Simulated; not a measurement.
# Tl2Gd4, r2SCAN: a self-consistent calculation at fixed positions

Program: an electronic-structure code (development build), plane waves with its own PAW datasets. The cell matches entry 1522647 of the Crystallography Open Database, at 1.048 times its volume per atom.

## Input

Lengths are in Å, energies in eV and positions fractional. Keys for the starting density, mixing and convergence are left out.

```yaml
crystal:
  lattice:
    - [2.742284, 4.749774, 0.0]
    - [-2.742284, 4.749774, 0.0]
    - [0.0, 0.0, 6.841742]
  atoms:
    - { symbol: Tl, position: [0.3333, 0.3334, 0.25] }
    - { symbol: Tl, position: [0.6666, 0.6667, 0.75] }
    - { symbol: Gd, position: [0.3333, 0.3334, 0.75] }
    - { symbol: Gd, position: [0.6666, 0.6667, 0.25] }
    - { symbol: Gd, position: [0.0, 0.0, 0.0] }
    - { symbol: Gd, position: [0.0, 0.0, 0.5] }
kpoints:
  mp_grid: { grid: [4, 4, 3], shift: [0.0, 0.0, 0.0] }
magnetization:
  spin_polarized: false
scf:
  occupations: { method: fermi_dirac, width: 0.0186 }
  lower_state_search: standard
hamiltonian:
  pseudopotentials: { kind: paw }
  xc: r2scan
basis:
  ecutwfc: 500
```

## Result

- Free energy: -60272.7450 eV per cell, -10045.4575 eV per atom (its zero depends on the PAW datasets)
- Energy extrapolated to zero smearing: -60272.7374 eV per cell
- Valence electrons: 98
- k-points at the start of the run: 26 (the crystal's symmetry wasn't imposed)
- Spin: not polarised

Electrons near each atom are the smooth valence density's integral over a sphere (radii in Å: Tl 1.40, Gd 1.40). The spheres may overlap, only waves up to 11 Å⁻¹ are summed, and the values aren't ionic charges.

| Atom | Electrons |
|---|---|
| Tl 1 | 11.46 |
| Tl 2 | 11.46 |
| Gd 3 | 15.86 |
| Gd 4 | 15.86 |
| Gd 5 | 15.84 |
| Gd 6 | 15.84 |

Long-wave Fourier components of the smooth valence density, as its integral over the cell times exp(-iG·r), in electrons:

| h k l | d, Å | Re | Im |
|---|---|---|---|
| 0 1 0 | 4.750 | 4.02 | 0.02 |
| 1 0 0 | 4.750 | 4.02 | -0.02 |
| 1 1 0 | 4.750 | 4.03 | 0.00 |
| 0 1 1 | 3.902 | 6.60 | 0.00 |
| 0 1 -1 | 3.902 | -6.60 | 0.00 |
| 1 0 1 | 3.902 | 6.60 | 0.00 |
| 1 0 -1 | 3.902 | -6.60 | 0.00 |
| 1 1 1 | 3.902 | -6.60 | 0.00 |
| 1 1 -1 | 3.902 | 6.60 | 0.00 |
| 0 0 2 | 3.421 | -16.0 | 0.00 |
| 0 1 2 | 2.776 | 35.8 | -0.03 |
| 0 1 -2 | 2.776 | 35.8 | -0.03 |
| 1 0 2 | 2.776 | 35.8 | 0.03 |
| 1 0 -2 | 2.776 | 35.8 | 0.03 |

This state isn't known to be the ground state.
